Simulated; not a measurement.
# Pt4Ba4, r2SCAN: a self-consistent calculation at fixed positions

Program: an electronic-structure code (development build), plane waves with its own PAW datasets. The cell is a slab in vacuum. It was generated, and needn't be a real material.

## Input

Lengths are in Å, energies in eV and positions fractional. Keys for the starting density, mixing and convergence are left out.

```yaml
crystal:
  lattice:
    - [5.059441, 0.0, 0.0]
    - [0.026616, -5.373618, 0.0]
    - [0.0, 0.0, 18.439675]
  atoms:
    - { symbol: Pt, position: [0.26758, 0.985006, 0.120007] }
    - { symbol: Pt, position: [0.763449, 0.001807, 0.35295] }
    - { symbol: Pt, position: [0.253769, 0.486902, 0.1179] }
    - { symbol: Pt, position: [0.762371, 0.474004, 0.353365] }
    - { symbol: Ba, position: [0.768056, 0.24764, 0.208169] }
    - { symbol: Ba, position: [0.259078, 0.2086, 0.429973] }
    - { symbol: Ba, position: [0.730559, 0.752999, 0.037086] }
    - { symbol: Ba, position: [0.220752, 0.749633, 0.275295] }
kpoints:
  mp_grid: { grid: [4, 4, 1], shift: [0.0, 0.0, 0.0] }
magnetization:
  spin_polarized: false
scf:
  occupations: { method: fermi_dirac, width: 0.0876 }
  lower_state_search: "off"
hamiltonian:
  pseudopotentials: { kind: paw }
  xc: r2scan
basis:
  ecutwfc: 500
```

## Result

- Free energy: -74009.5750 eV per cell, -9251.1969 eV per atom (its zero depends on the PAW datasets)
- Energy extrapolated to zero smearing: -74009.5226 eV per cell
- Valence electrons: 112
- k-points at the start of the run: 10
- Spin: not polarised

Electrons near each atom are the smooth valence density's integral over a sphere (radii in Å: Pt 1.40, Ba 1.40). The spheres may overlap, only waves up to 11 Å⁻¹ are summed, and the values aren't ionic charges.

| Atom | Electrons |
|---|---|
| Pt 1 | 17.00 |
| Pt 2 | 17.11 |
| Pt 3 | 16.98 |
| Pt 4 | 17.07 |
| Ba 5 | 7.46 |
| Ba 6 | 7.38 |
| Ba 7 | 7.36 |
| Ba 8 | 7.44 |

Long-wave Fourier components of the smooth valence density, as the integral over the cell of the density times exp(-iG·r), in electrons:

| h k l | d, Å | Re | Im |
|---|---|---|---|
| 0 0 1 | 18.440 | 6.27 | -77.8 |
| 0 0 2 | 9.220 | -9.27 | -0.07 |
| 0 0 3 | 6.147 | 11.9 | -37.2 |
| 0 1 0 | 5.374 | 2.09 | -2.24 |
| 0 1 1 | 5.159 | -4.56 | 9.70 |
| 0 1 -1 | 5.159 | 1.38 | 12.0 |
| 1 0 0 | 5.059 | 1.22 | 0.04 |
| 1 0 1 | 4.879 | -1.09 | -27.8 |
| 1 0 -1 | 4.879 | -5.58 | -23.7 |
| 0 1 2 | 4.643 | 5.43 | 3.09 |
| 0 1 -2 | 4.643 | -4.45 | 0.59 |
| 0 0 4 | 4.610 | -43.4 | -16.9 |
| 1 0 2 | 4.435 | -47.4 | -3.78 |
| 1 0 -2 | 4.435 | 41.1 | -12.3 |

This state isn't known to be the ground state.
